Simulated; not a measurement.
# Al2HgSe4, a composed functional: a self-consistent calculation at fixed positions

Program: an electronic-structure code (development build), plane waves with its own PAW datasets. The cell is strained, with displaced atoms. It was generated, and needn't be a real material.

## Input

Lengths are in Å, energies in eV and positions fractional. Keys for the starting density, mixing and convergence are left out.

```yaml
crystal:
  lattice:
    - [0.05368, 5.612649, 0.116316]
    - [5.62421, 0.05368, -0.009636]
    - [2.84801, 2.723736, -5.276567]
  atoms:
    - { symbol: Al, position: [0.754347, 0.253798, 0.493099] }
    - { symbol: Hg, position: [0.002067, 0.000103, 0.004646] }
    - { symbol: Se, position: [0.40335, 0.413529, 0.72367] }
    - { symbol: Se, position: [0.582326, 0.124274, 0.277957] }
    - { symbol: Se, position: [0.86762, 0.866856, 0.721551] }
    - { symbol: Se, position: [0.133703, 0.605061, 0.276205] }
    - { symbol: Al, position: [0.506431, 0.494357, 0.990021] }
kpoints:
  mp_grid: { grid: [4, 4, 4], shift: [0.5, 0.5, 0.0] }
magnetization:
  spin_polarized: false
scf:
  occupations: { method: fermi_dirac }
  lower_state_search: "off"
hamiltonian:
  pseudopotentials: { kind: paw }
  xc: { exchange: r2scan, correlation: pbe }
basis:
  ecutwfc: 500
```

## Result

- Free energy: -36823.3049 eV per cell, -5260.4721 eV per atom (its zero depends on the PAW datasets)
- Energy extrapolated to zero smearing: -36823.3049 eV per cell
- Valence electrons: 90
- k-points at the start of the run: 32
- Spin: not polarised

Electrons near each atom are the smooth valence density's integral over a sphere (radii in Å: Al 1.40, Hg 1.40, Se 1.40). The spheres may overlap, only waves up to 11 Å⁻¹ are summed, and the values aren't ionic charges.

| Atom | Electrons |
|---|---|
| Al 1 | 2.37 |
| Hg 2 | 18.66 |
| Se 3 | 15.28 |
| Se 4 | 15.29 |
| Se 5 | 15.28 |
| Se 6 | 15.24 |
| Al 7 | 2.41 |

Long-wave Fourier components of the smooth valence density, as its integral over the cell times exp(-iG·r), in electrons:

| h k l | d, Å | Re | Im |
|---|---|---|---|
| 0 0 1 | 5.327 | 7.35 | -0.45 |
| 1 0 0 | 5.049 | 10.3 | 0.24 |
| 0 1 1 | 4.981 | 11.1 | -0.94 |
| 0 1 0 | 4.965 | 11.3 | 0.31 |
| 1 0 1 | 4.880 | 10.1 | -1.52 |
| 1 1 1 | 4.010 | 15.7 | -0.79 |
| 1 -1 0 | 3.933 | 15.5 | -0.55 |
| 1 1 0 | 3.245 | 14.2 | 44.3 |
| 1 -1 -1 | 3.213 | 15.8 | -44.2 |
| 1 1 2 | 3.163 | 14.3 | -44.5 |
| 1 -1 1 | 3.117 | 12.2 | 43.1 |
| 1 0 -1 | 3.058 | 17.4 | -0.67 |
| 0 1 2 | 3.008 | 16.5 | -2.16 |
| 0 1 -1 | 2.997 | 15.8 | 1.54 |

This state isn't known to be the ground state.
